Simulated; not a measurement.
# H2Hf, HSE06: a self-consistent calculation at fixed positions

Program: an electronic-structure code (development build), plane waves with its own PAW datasets. The cell matches entry 2310961 of the Crystallography Open Database, at 1.000 times its volume per atom.

## Input

Lengths are in Å, energies in eV and positions fractional. Keys for the starting density, mixing and convergence are left out.

```yaml
crystal:
  lattice:
    - [-1.738938, 1.738938, 2.180422]
    - [1.738938, -1.738938, 2.180422]
    - [1.738938, 1.738938, -2.180422]
  atoms:
    - { symbol: H, position: [0.75, 0.25, 0.5] }
    - { symbol: H, position: [0.25, 0.75, 0.5] }
    - { symbol: Hf, position: [0.0, 0.0, 0.0] }
kpoints:
  mp_grid: { grid: [4, 4, 5], shift: [0, 0, 0] }
magnetization:
  spin_polarized: false
scf:
  occupations: { method: fermi_dirac }
hamiltonian:
  pseudopotentials: { kind: paw }
  xc: hse06
basis:
  ecutwfc: 420
```

## Result

The hybrid ran on the mesh above. Its free energy and density were then corrected to a 7×7×7 mesh, by adding the change that a PBE run showed between the two meshes.

- Free energy: -15754.9885 eV per cell, -5251.6628 eV per atom (its zero depends on the PAW datasets)
- Valence electrons: 28
- k-points at the start of the run: 27
- Spin: not polarised

Electrons near each atom are the smooth valence density's integral over a sphere (radii in Å: H 0.66, Hf 1.40). The spheres may overlap, only waves up to 11 Å⁻¹ are summed, and the values aren't ionic charges.

| Atom | Electrons |
|---|---|
| H 1 | 0.74 |
| H 2 | 0.74 |
| Hf 3 | 24.10 |

Long-wave Fourier components of the smooth valence density, as its integral over the cell times exp(-iG·r), in electrons:

| h k l | d, Å | Re | Im |
|---|---|---|---|
| 0 1 0 | 2.719 | 16.1 | 0.00 |
| 0 1 -1 | 2.719 | 16.1 | 0.00 |
| 1 0 0 | 2.719 | 16.1 | 0.00 |
| 1 0 -1 | 2.719 | 16.1 | 0.00 |
| 0 0 1 | 2.459 | 13.8 | 0.00 |
| 1 -1 0 | 2.459 | 13.8 | 0.00 |
| 1 1 -1 | 2.180 | 12.3 | 0.00 |
| 1 -1 1 | 1.739 | 10.8 | 0.00 |
| 1 -1 -1 | 1.739 | 10.8 | 0.00 |
| 0 2 -1 | 1.631 | 9.82 | 0.00 |
| 1 1 0 | 1.631 | 9.82 | 0.00 |
| 1 1 -2 | 1.631 | 9.82 | 0.00 |
| 2 0 -1 | 1.631 | 9.82 | 0.00 |
| 0 1 1 | 1.465 | 7.47 | 0.00 |

This state isn't known to be the ground state.
